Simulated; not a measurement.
# P2Fe2Se6, r2SCAN: a self-consistent calculation at fixed positions

Program: an electronic-structure code (development build), plane waves with its own PAW datasets. The cell matches entry 1527653 of the Crystallography Open Database, at 1.016 times its volume per atom.

## Input

Lengths are in Å, energies in eV and positions fractional. Keys for the starting density, mixing and convergence are left out.

```yaml
crystal:
  lattice:
    - [6.299313, 0.0, 0.0]
    - [-3.149656, 5.455366, 0.0]
    - [-3.149656, 1.818455, 6.636147]
  atoms:
    - { symbol: P, position: [0.5569, 0.4431, 0.6707] }
    - { symbol: Fe, position: [0.8313, 0.1687, 0.4939] }
    - { symbol: Fe, position: [0.1658, 0.8342, 0.4974] }
    - { symbol: Se, position: [0.5697, 0.0582, 0.7438] }
    - { symbol: Se, position: [0.9418, 0.7677, 0.7438] }
    - { symbol: Se, position: [0.2323, 0.4303, 0.7438] }
    - { symbol: P, position: [0.4437, 0.5563, 0.3311] }
    - { symbol: Se, position: [0.4115, 0.917, 0.24] }
    - { symbol: Se, position: [0.083, 0.2545, 0.24] }
    - { symbol: Se, position: [0.7455, 0.5885, 0.24] }
kpoints:
  mp_grid: { grid: [4, 4, 3], shift: [0.5, 0.5, 0.0] }
magnetization:
  spin_polarized: false
scf:
  occupations: { method: gaussian, width: 0.0326 }
  lower_state_search: "off"
hamiltonian:
  pseudopotentials: { kind: paw }
  xc: r2scan
basis:
  ecutwfc: 500
```

## Result

- Free energy: -43358.7204 eV per cell, -4335.8720 eV per atom (its zero depends on the PAW datasets)
- Energy extrapolated to zero smearing: -43358.7204 eV per cell
- Valence electrons: 138
- k-points at the start of the run: 24
- Spin: not polarised

Electrons near each atom are the smooth valence density's integral over a sphere (radii in Å: P 1.39, Fe 1.40, Se 1.40). The spheres may overlap, only waves up to 11 Å⁻¹ are summed, and the values aren't ionic charges.

| Atom | Electrons |
|---|---|
| P 1 | 4.78 |
| Fe 2 | 15.20 |
| Fe 3 | 15.34 |
| Se 4 | 15.00 |
| Se 5 | 15.00 |
| Se 6 | 15.00 |
| P 7 | 5.17 |
| Se 8 | 15.10 |
| Se 9 | 15.10 |
| Se 10 | 15.10 |

Long-wave Fourier components of the smooth valence density, as the integral over the cell of the density times exp(-iG·r), in electrons:

| h k l | d, Å | Re | Im |
|---|---|---|---|
| 0 0 1 | 6.636 | -32.3 | -0.77 |
| 1 0 0 | 5.261 | 9.41 | -3.18 |
| 1 -1 -1 | 5.261 | 9.41 | 3.18 |
| 0 1 0 | 5.261 | 9.41 | 3.18 |
| 1 0 -1 | 4.784 | -11.7 | -1.67 |
| 1 -1 0 | 4.784 | -11.7 | 1.67 |
| 0 1 1 | 4.784 | -11.7 | 1.67 |
| 1 0 1 | 3.677 | -9.33 | 1.49 |
| 0 1 -1 | 3.677 | -9.33 | -1.49 |
| 1 -1 -2 | 3.677 | -9.33 | -1.49 |
| 0 0 2 | 3.318 | -46.6 | -5.71 |
| 1 0 -2 | 3.216 | 11.7 | 2.24 |
| 0 1 2 | 3.216 | 11.7 | -2.24 |
| 1 -1 1 | 3.216 | 11.7 | -2.24 |

This state isn't known to be the ground state. Spin polarisation was switched off, and a magnetic state may lie much lower.
